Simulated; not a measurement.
# Mo2S4, BLYP: a self-consistent calculation at fixed positions

Program: an electronic-structure code (development build), plane waves with its own PAW datasets. The cell is strained, with displaced atoms. It was generated, and needn't be a real material.

## Input

Lengths are in Å, energies in eV and positions fractional. Keys for the starting density, mixing and convergence are left out.

```yaml
crystal:
  lattice:
    - [3.159759, 0.000268, -1.3e-05]
    - [-1.579648, 2.736035, -7.1e-05]
    - [-5.1e-05, -0.000358, 12.608513]
  atoms:
    - { symbol: Mo, position: [0.24233, 0.646776, 0.287344] }
    - { symbol: Mo, position: [0.676643, 0.330864, 0.73819] }
    - { symbol: S, position: [0.307196, 0.705821, 0.614959] }
    - { symbol: S, position: [0.62615, 0.31722, 0.125064] }
    - { symbol: S, position: [0.288128, 0.61657, 0.882303] }
    - { symbol: S, position: [0.611811, 0.365741, 0.366552] }
kpoints:
  mp_grid: { grid: [7, 7, 2], shift: [0.0, 0.0, 0.0] }
magnetization:
  spin_polarized: false
scf:
  occupations: { method: fermi_dirac, width: 0.1013 }
  lower_state_search: "off"
hamiltonian:
  pseudopotentials: { kind: paw }
  xc: blyp
basis:
  ecutwfc: 420
```

## Result

- Free energy: -13564.7732 eV per cell, -2260.7955 eV per atom (its zero depends on the PAW datasets)
- Energy extrapolated to zero smearing: -13564.7472 eV per cell
- Valence electrons: 52
- k-points at the start of the run: 50
- Spin: not polarised

Electrons near each atom are the smooth valence density's integral over a sphere (radii in Å: Mo 1.40, S 1.32). The spheres may overlap, only waves up to 11 Å⁻¹ are summed, and the values aren't ionic charges.

| Atom | Electrons |
|---|---|
| Mo 1 | 13.62 |
| Mo 2 | 12.77 |
| S 3 | 5.55 |
| S 4 | 5.10 |
| S 5 | 5.26 |
| S 6 | 6.52 |

Long-wave Fourier components of the smooth valence density, as its integral over the cell times exp(-iG·r), in electrons:

| h k l | d, Å | Re | Im |
|---|---|---|---|
| 0 0 1 | 12.608 | -3.95 | -0.33 |
| 0 0 2 | 6.304 | -22.0 | 3.63 |
| 0 0 3 | 4.203 | 9.04 | -0.82 |
| 0 0 4 | 3.152 | 1.36 | -5.05 |
| 1 0 0 | 2.737 | -7.33 | -2.03 |
| 0 1 0 | 2.736 | -12.3 | -0.54 |
| 1 -1 0 | 2.736 | -13.3 | -2.79 |
| 1 0 -1 | 2.674 | 8.29 | 3.14 |
| 1 0 1 | 2.674 | -7.46 | -0.60 |
| 0 1 -1 | 2.674 | -5.43 | -2.62 |
| 1 -1 1 | 2.674 | 5.85 | 0.34 |
| 1 -1 -1 | 2.674 | -2.60 | -0.37 |
| 0 1 1 | 2.674 | 7.20 | -0.63 |
| 0 0 5 | 2.522 | -8.44 | 4.55 |

This state isn't known to be the ground state.
